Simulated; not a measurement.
# B3N6NaSr4, PBEsol: a self-consistent calculation at fixed positions

Program: an electronic-structure code (development build), plane waves with its own PAW datasets. The cell is a known structure type with other elements put in, at an estimated volume, with no exact symmetry. It was generated, and needn't be a real material.

## Input

Lengths are in Å, energies in eV and positions fractional. Keys for the starting density, mixing and convergence are left out.

```yaml
crystal:
  lattice:
    - [-3.80164435, 3.70896935, 3.68884979]
    - [3.76893733, -3.71021959, 3.657394]
    - [3.70916915, 3.61774439, -3.69010102]
  atoms:
    - { symbol: B, position: [0.000694, 0.493469, 0.500969] }
    - { symbol: B, position: [0.498344, 0.999969, 0.495543] }
    - { symbol: B, position: [0.509462, 0.500561, 0.996302] }
    - { symbol: "N", position: [0.009196, 0.326714, 0.330248] }
    - { symbol: "N", position: [0.323739, 0.997459, 0.325506] }
    - { symbol: "N", position: [0.009093, 0.680837, 0.680556] }
    - { symbol: "N", position: [0.679983, 0.004931, 0.686099] }
    - { symbol: "N", position: [0.325157, 0.318117, 0.994945] }
    - { symbol: "N", position: [0.673834, 0.675761, 0.992416] }
    - { symbol: Na, position: [0.001841, 0.999072, 0.001567] }
    - { symbol: Sr, position: [0.499111, 0.497691, 0.49974] }
    - { symbol: Sr, position: [0.508504, 0.997776, 0.000902] }
    - { symbol: Sr, position: [0.99815, 0.002753, 0.489796] }
    - { symbol: Sr, position: [0.005298, 0.50391, 0.996349] }
kpoints:
  mp_grid: { grid: [4, 4, 4], shift: [0.5, 0.5, 0.0] }
magnetization:
  spin_polarized: false
scf:
  occupations: { method: fermi_dirac }
  lower_state_search: "off"
hamiltonian:
  pseudopotentials: { kind: paw }
  xc: pbesol
basis:
  ecutwfc: 420
```

## Result

- Free energy: -18188.4305 eV per cell, -1299.1736 eV per atom (its zero depends on the PAW datasets)
- Energy extrapolated to zero smearing: -18188.4305 eV per cell
- Valence electrons: 88
- k-points at the start of the run: 32
- Spin: not polarised

Electrons near each atom are the smooth valence density's integral over a sphere (radii in Å: B 1.15, N 1.02, Na 1.40, Sr 1.40). The spheres may overlap, only waves up to 11 Å⁻¹ are summed, and the values aren't ionic charges.

| Atom | Electrons |
|---|---|
| B 1 | 4.61 |
| B 2 | 4.77 |
| B 3 | 4.75 |
| N 4 | 5.16 |
| N 5 | 5.21 |
| N 6 | 5.08 |
| N 7 | 5.08 |
| N 8 | 5.07 |
| N 9 | 5.21 |
| Na 10 | 8.65 |
| Sr 11 | 8.12 |
| Sr 12 | 8.12 |
| Sr 13 | 8.12 |
| Sr 14 | 8.11 |

Long-wave Fourier components of the smooth valence density, as its integral over the cell times exp(-iG·r), in electrons:

| h k l | d, Å | Re | Im |
|---|---|---|---|
| 1 -1 0 | 5.299 | 6.75 | 0.53 |
| 1 0 -1 | 5.263 | 6.71 | 0.94 |
| 0 1 0 | 5.217 | 6.97 | -0.04 |
| 0 1 -1 | 5.188 | 7.03 | 1.56 |
| 1 0 0 | 5.186 | 6.76 | -0.31 |
| 0 0 1 | 5.168 | 6.95 | 0.26 |
| 1 -1 -1 | 3.738 | 0.50 | 0.34 |
| 1 1 -1 | 3.673 | 0.50 | 0.74 |
| 1 -1 1 | 3.663 | 0.49 | -0.59 |
| 2 -1 -1 | 3.067 | -5.88 | 0.19 |
| 1 -2 0 | 3.050 | -5.45 | 0.67 |
| 2 -1 0 | 3.031 | -5.61 | 0.35 |
| 2 0 -1 | 3.027 | -5.37 | -0.67 |
| 1 -2 1 | 3.023 | -4.79 | 0.22 |

This state isn't known to be the ground state.
